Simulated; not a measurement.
# PdRb2Cl6, a composed functional: a self-consistent calculation at fixed positions

Program: an electronic-structure code (development build), plane waves with its own PAW datasets. The cell is a slab in vacuum. It was generated, and needn't be a real material.

## Input

Lengths are in Å, energies in eV and positions fractional. Keys for the starting density, mixing and convergence are left out.

```yaml
crystal:
  lattice:
    - [7.173869, 0.0, 0.0]
    - [3.616862, -6.190463, 0.0]
    - [0.0, 0.0, 18.596636]
  atoms:
    - { symbol: Pd, position: [0.158631, 0.158021, 0.166718] }
    - { symbol: Rb, position: [0.534294, 0.490251, 0.217261] }
    - { symbol: Rb, position: [0.805917, 0.799341, 0.071068] }
    - { symbol: Cl, position: [0.505464, 0.997359, 0.237443] }
    - { symbol: Cl, position: [0.99801, 0.530473, 0.225874] }
    - { symbol: Cl, position: [0.791664, 0.334678, 0.075714] }
    - { symbol: Cl, position: [0.32679, 0.845896, 0.079557] }
    - { symbol: Cl, position: [0.331019, 0.366371, 0.092431] }
    - { symbol: Cl, position: [0.044534, 0.979272, 0.219205] }
kpoints:
  mp_grid: { grid: [3, 3, 1], shift: [0.0, 0.0, 0.0] }
magnetization:
  spin_polarized: false
scf:
  occupations: { method: fermi_dirac, width: 0.0132 }
  lower_state_search: "off"
hamiltonian:
  pseudopotentials: { kind: paw }
  xc: { exchange: { b88: 0.86, rpbe: 0.14 }, correlation: pbe }
basis:
  ecutwfc: 420
```

## Result

- Free energy: -20055.5853 eV per cell, -2228.3984 eV per atom (its zero depends on the PAW datasets)
- Energy extrapolated to zero smearing: -20055.5853 eV per cell
- Valence electrons: 78
- k-points at the start of the run: 5
- Spin: not polarised

Electrons near each atom are the smooth valence density's integral over a sphere (radii in Å: Pd 1.40, Rb 1.40, Cl 1.28). The spheres may overlap, only waves up to 11 Å⁻¹ are summed, and the values aren't ionic charges.

| Atom | Electrons |
|---|---|
| Pd 1 | 17.16 |
| Rb 2 | 7.46 |
| Rb 3 | 7.44 |
| Cl 4 | 6.09 |
| Cl 5 | 6.10 |
| Cl 6 | 6.08 |
| Cl 7 | 6.10 |
| Cl 8 | 6.11 |
| Cl 9 | 6.37 |

Long-wave Fourier components of the smooth valence density, as its integral over the cell times exp(-iG·r), in electrons:

| h k l | d, Å | Re | Im |
|---|---|---|---|
| 0 0 1 | 18.597 | 39.4 | -58.4 |
| 0 0 2 | 9.298 | -19.6 | -46.6 |
| 1 1 0 | 6.220 | -6.01 | -14.9 |
| 0 0 3 | 6.199 | -25.5 | -2.85 |
| 1 0 0 | 6.194 | 5.71 | -11.4 |
| 0 1 0 | 6.191 | 6.06 | -9.78 |
| 1 1 1 | 5.899 | -15.1 | -2.23 |
| 1 1 -1 | 5.899 | 10.3 | -12.2 |
| 1 0 1 | 5.877 | -8.13 | -9.58 |
| 1 0 -1 | 5.877 | 14.2 | 0.51 |
| 0 1 1 | 5.874 | -6.99 | -9.81 |
| 0 1 -1 | 5.874 | 11.8 | 1.04 |
| 1 1 2 | 5.170 | -9.16 | 10.6 |
| 1 1 -2 | 5.170 | 14.2 | 3.78 |

This state isn't known to be the ground state.
